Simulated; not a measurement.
# MoK2Cl6, LDA +U with spin-orbit coupling: a self-consistent calculation at fixed positions

Program: an electronic-structure code (development build), plane waves with its own PAW datasets. The cell is a known structure type with other elements put in, at an estimated volume. It was generated, and needn't be a real material.

## Input

Lengths are in Å, energies in eV and positions fractional. Keys for the starting density, mixing and convergence are left out.

```yaml
crystal:
  lattice:
    - [0.0, 4.98789095, 4.98789095]
    - [4.98789095, 0.0, 4.98789095]
    - [4.98789095, 4.98789095, 0.0]
  atoms:
    - { symbol: Mo, position: [0.0, 0.0, 0.0] }
    - { symbol: K, position: [0.25, 0.25, 0.25] }
    - { symbol: K, position: [0.75, 0.75, 0.75] }
    - { symbol: Cl, position: [0.759338975, 0.240661025, 0.240661025] }
    - { symbol: Cl, position: [0.240661025, 0.759338975, 0.759338975] }
    - { symbol: Cl, position: [0.240661025, 0.759338975, 0.240661025] }
    - { symbol: Cl, position: [0.759338975, 0.240661025, 0.759338975] }
    - { symbol: Cl, position: [0.240661025, 0.240661025, 0.759338975] }
    - { symbol: Cl, position: [0.759338975, 0.759338975, 0.240661025] }
kpoints:
  mp_grid: { grid: [3, 3, 3], shift: [0.0, 0.0, 0.0] }
magnetization:
  noncollinear: true
  spin_orbit: true
scf:
  occupations: { method: gaussian, width: 0.0272 }
hamiltonian:
  pseudopotentials: { kind: paw_fr }
  xc: lda
  hubbard:
    projectors: all-electron-ortho-atomic
    sites: [{ species: Mo, l: d, u_eff: 2.82 }]
basis:
  ecutwfc: 420
```

## Result

- Free energy: -14110.1610 eV per cell, -1567.7957 eV per atom (its zero depends on the PAW datasets)
- Energy extrapolated to zero smearing: -14110.1610 eV per cell
- Valence electrons: 74
- k-points at the start of the run: 14 (the crystal's symmetry wasn't imposed)
- Spin: spinor wavefunctions, with every site's spin moment under 0.01 μB

Electrons near each atom are the smooth valence density's integral over a sphere (radii in Å: Mo 1.40, K 1.40, Cl 1.28). The spheres may overlap, only waves up to 11 Å⁻¹ are summed, and the values aren't ionic charges.

| Atom | Electrons |
|---|---|
| Mo 1 | 12.52 |
| K 2 | 7.77 |
| K 3 | 7.77 |
| Cl 4 | 6.20 |
| Cl 5 | 6.20 |
| Cl 6 | 6.19 |
| Cl 7 | 6.19 |
| Cl 8 | 6.20 |
| Cl 9 | 6.20 |

Eigenvalues of the Hubbard occupation matrices (spin and orbital together):

- Mo 1 4d: 0.24 0.24 0.24 0.24 0.41 0.41 0.41 0.41 0.98 0.98

Long-wave Fourier components of the smooth valence density, as its integral over the cell times exp(-iG·r), in electrons:

| h k l | d, Å | Re | Im |
|---|---|---|---|
| 0 0 1 | 5.760 | 13.5 | 0.00 |
| 0 1 0 | 5.760 | 13.5 | 0.00 |
| 1 0 0 | 5.760 | 13.5 | 0.00 |
| 1 1 1 | 5.760 | 13.5 | 0.00 |
| 0 1 1 | 4.988 | 8.01 | 0.00 |
| 1 0 1 | 4.988 | 8.05 | 0.00 |
| 1 1 0 | 4.988 | 8.01 | 0.00 |
| 0 1 -1 | 3.527 | 11.7 | 0.00 |
| 1 0 -1 | 3.527 | 11.7 | 0.00 |
| 1 1 2 | 3.527 | 11.7 | 0.00 |
| 1 2 1 | 3.527 | 11.7 | 0.00 |
| 1 -1 0 | 3.527 | 11.7 | 0.00 |
| 2 1 1 | 3.527 | 11.7 | 0.00 |
| 0 1 2 | 3.008 | 7.14 | 0.00 |

A later search on this cell and these settings reached a state 55 meV per atom lower, so the state above isn't the ground state.
